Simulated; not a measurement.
# O2Pa2Br6, r2SCAN: a self-consistent calculation at fixed positions

Program: an electronic-structure code (development build), plane waves with its own PAW datasets. The cell matches entry 2106490 of the Crystallography Open Database, at 0.994 times its volume per atom.

## Input

Lengths are in Å, energies in eV and positions fractional. Keys for the starting density, mixing and convergence are left out.

```yaml
crystal:
  lattice:
    - [0.0, 3.862926, 0.0]
    - [8.437863, -1.931463, 0.0]
    - [3.739484, 0.0, -8.530929]
  atoms:
    - { symbol: O, position: [0.731, 0.462, 0.579] }
    - { symbol: O, position: [0.269, 0.538, 0.421] }
    - { symbol: Pa, position: [0.196, 0.392, 0.6849] }
    - { symbol: Pa, position: [0.804, 0.608, 0.3151] }
    - { symbol: Br, position: [0.33, 0.66, 0.7505] }
    - { symbol: Br, position: [0.67, 0.34, 0.2495] }
    - { symbol: Br, position: [0.6169, 0.2338, 0.9341] }
    - { symbol: Br, position: [0.3831, 0.7662, 0.0659] }
    - { symbol: Br, position: [0.0479, 0.0958, 0.6497] }
    - { symbol: Br, position: [0.9521, 0.9042, 0.3503] }
kpoints:
  mp_grid: { grid: [5, 3, 2], shift: [0.5, 0.5, 0.0] }
magnetization:
  spin_polarized: false
scf:
  occupations: { method: fermi_dirac }
  lower_state_search: "off"
hamiltonian:
  pseudopotentials: { kind: paw }
  xc: r2scan
basis:
  ecutwfc: 500
```

## Result

- Free energy: -45226.7026 eV per cell, -4522.6703 eV per atom (its zero depends on the PAW datasets)
- Energy extrapolated to zero smearing: -45226.7026 eV per cell
- Valence electrons: 80
- k-points at the start of the run: 16
- Spin: not polarised

Electrons near each atom are the smooth valence density's integral over a sphere (radii in Å: O 0.95, Pa 1.40, Br 1.40). The spheres may overlap, only waves up to 11 Å⁻¹ are summed, and the values aren't ionic charges.

| Atom | Electrons |
|---|---|
| O 1 | 5.87 |
| O 2 | 5.87 |
| Pa 3 | 9.86 |
| Pa 4 | 9.86 |
| Br 5 | 6.17 |
| Br 6 | 6.17 |
| Br 7 | 6.13 |
| Br 8 | 6.13 |
| Br 9 | 6.13 |
| Br 10 | 6.13 |

Long-wave Fourier components of the smooth valence density, as its integral over the cell times exp(-iG·r), in electrons:

| h k l | d, Å | Re | Im |
|---|---|---|---|
| 0 0 1 | 8.531 | -14.9 | 0.00 |
| 0 1 0 | 7.728 | -23.1 | 0.00 |
| 0 1 1 | 7.391 | 25.1 | 0.00 |
| 0 1 -1 | 4.841 | -0.57 | 0.00 |
| 0 1 2 | 4.596 | -1.41 | 0.00 |
| 0 0 2 | 4.266 | -10.2 | 0.00 |
| 0 2 1 | 4.212 | -18.7 | 0.00 |
| 0 2 0 | 3.864 | 3.33 | 0.00 |
| 1 0 0 | 3.748 | 0.94 | 0.00 |
| 1 -1 0 | 3.748 | 0.94 | 0.00 |
| 0 2 2 | 3.696 | 7.23 | 0.00 |
| 1 0 1 | 3.561 | 2.22 | 0.00 |
| 1 -1 -1 | 3.561 | 2.22 | 0.00 |
| 1 0 -1 | 3.314 | -19.5 | 0.00 |

This state isn't known to be the ground state.
